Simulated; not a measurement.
# O4Bi2IEr, r2SCAN +U: a self-consistent calculation at fixed positions

Program: an electronic-structure code (development build), plane waves with its own PAW datasets. The cell matches entry 1521899 of the Crystallography Open Database, at 1.034 times its volume per atom.

## Input

Lengths are in Å, energies in eV and positions fractional. Keys for the starting density, mixing and convergence are left out.

```yaml
crystal:
  lattice:
    - [3.93370199, 0.0, 0.0]
    - [0.0, 3.93370199, 0.0]
    - [0.0, 0.0, 9.66232744]
  atoms:
    - { symbol: O, position: [0.0, 0.5, 0.1395] }
    - { symbol: O, position: [0.5, 0.0, 0.1395] }
    - { symbol: O, position: [0.0, 0.5, 0.8605] }
    - { symbol: O, position: [0.5, 0.0, 0.8605] }
    - { symbol: Bi, position: [0.5, 0.5, 0.258] }
    - { symbol: Bi, position: [0.5, 0.5, 0.742] }
    - { symbol: I, position: [0.0, 0.0, 0.5] }
    - { symbol: Er, position: [0.0, 0.0, 0.0], spin: 3.0 }
kpoints:
  mp_grid: { grid: [5, 5, 2], shift: [0.5, 0.5, 0.5] }
magnetization:
  spin_polarized: true
scf:
  occupations: { method: methfessel_paxton, width: 0.1236 }
hamiltonian:
  pseudopotentials: { kind: paw }
  xc: r2scan
  hubbard: { projectors: atomic, sites: [{ species: Er, l: f, u_eff: 2.29 }] }
basis:
  ecutwfc: 500
```

## Result

- Free energy: -46730.0959 eV per cell, -5841.2620 eV per atom (its zero depends on the PAW datasets)
- Energy extrapolated to zero smearing: -46730.0959 eV per cell
- Valence electrons: 93
- k-points at the start of the run: 25 (the crystal's symmetry wasn't imposed)
- Spin: collinear
- Total spin moment of the cell: about 3.0 μB

Electrons near each atom are the smooth valence density's integral over a sphere (radii in Å: O 0.95, Bi 1.40, I 1.40, Er 1.40). The spheres may overlap, only waves up to 11 Å⁻¹ are summed, and the values aren't ionic charges. The spin moments are the program's own, from other spheres that don't overlap.

| Atom | Electrons | Spin moment, μB |
|---|---|---|
| O 1 | 5.70 | 0.00 |
| O 2 | 5.70 | 0.00 |
| O 3 | 5.70 | 0.00 |
| O 4 | 5.70 | 0.00 |
| Bi 5 | 12.64 | 0.00 |
| Bi 6 | 12.64 | 0.00 |
| I 7 | 15.14 | 0.00 |
| Er 8 | 19.80 | 2.97 |

Eigenvalues of the Hubbard occupation matrices (spin up; spin down):

- Er 8 4f: 1.00 1.00 1.00 1.00 1.00 1.00 1.00; 0.01 0.01 0.03 1.00 1.00 1.00 1.00

Long-wave Fourier components of the smooth valence density, as its integral over the cell times exp(-iG·r), in electrons:

| h k l | d, Å | Re | Im |
|---|---|---|---|
| 0 0 1 | 9.662 | 18.4 | 0.00 |
| 0 0 2 | 4.831 | 5.53 | 0.00 |
| 0 1 0 | 3.934 | 9.35 | 0.00 |
| 1 0 0 | 3.934 | 9.35 | 0.00 |
| 0 1 1 | 3.643 | 5.37 | 0.00 |
| 0 1 -1 | 3.643 | 5.37 | 0.00 |
| 1 0 1 | 3.643 | 5.37 | 0.00 |
| 1 0 -1 | 3.643 | 5.37 | 0.00 |
| 0 0 3 | 3.221 | -9.69 | 0.00 |
| 0 1 2 | 3.050 | 40.7 | 0.00 |
| 0 1 -2 | 3.050 | 40.7 | 0.00 |
| 1 0 2 | 3.050 | 40.7 | 0.00 |
| 1 0 -2 | 3.050 | 40.7 | 0.00 |
| 1 1 0 | 2.781 | 20.2 | 0.00 |

This state isn't known to be the ground state. An open f shell has many self-consistent states, and a run often ends in a higher one.
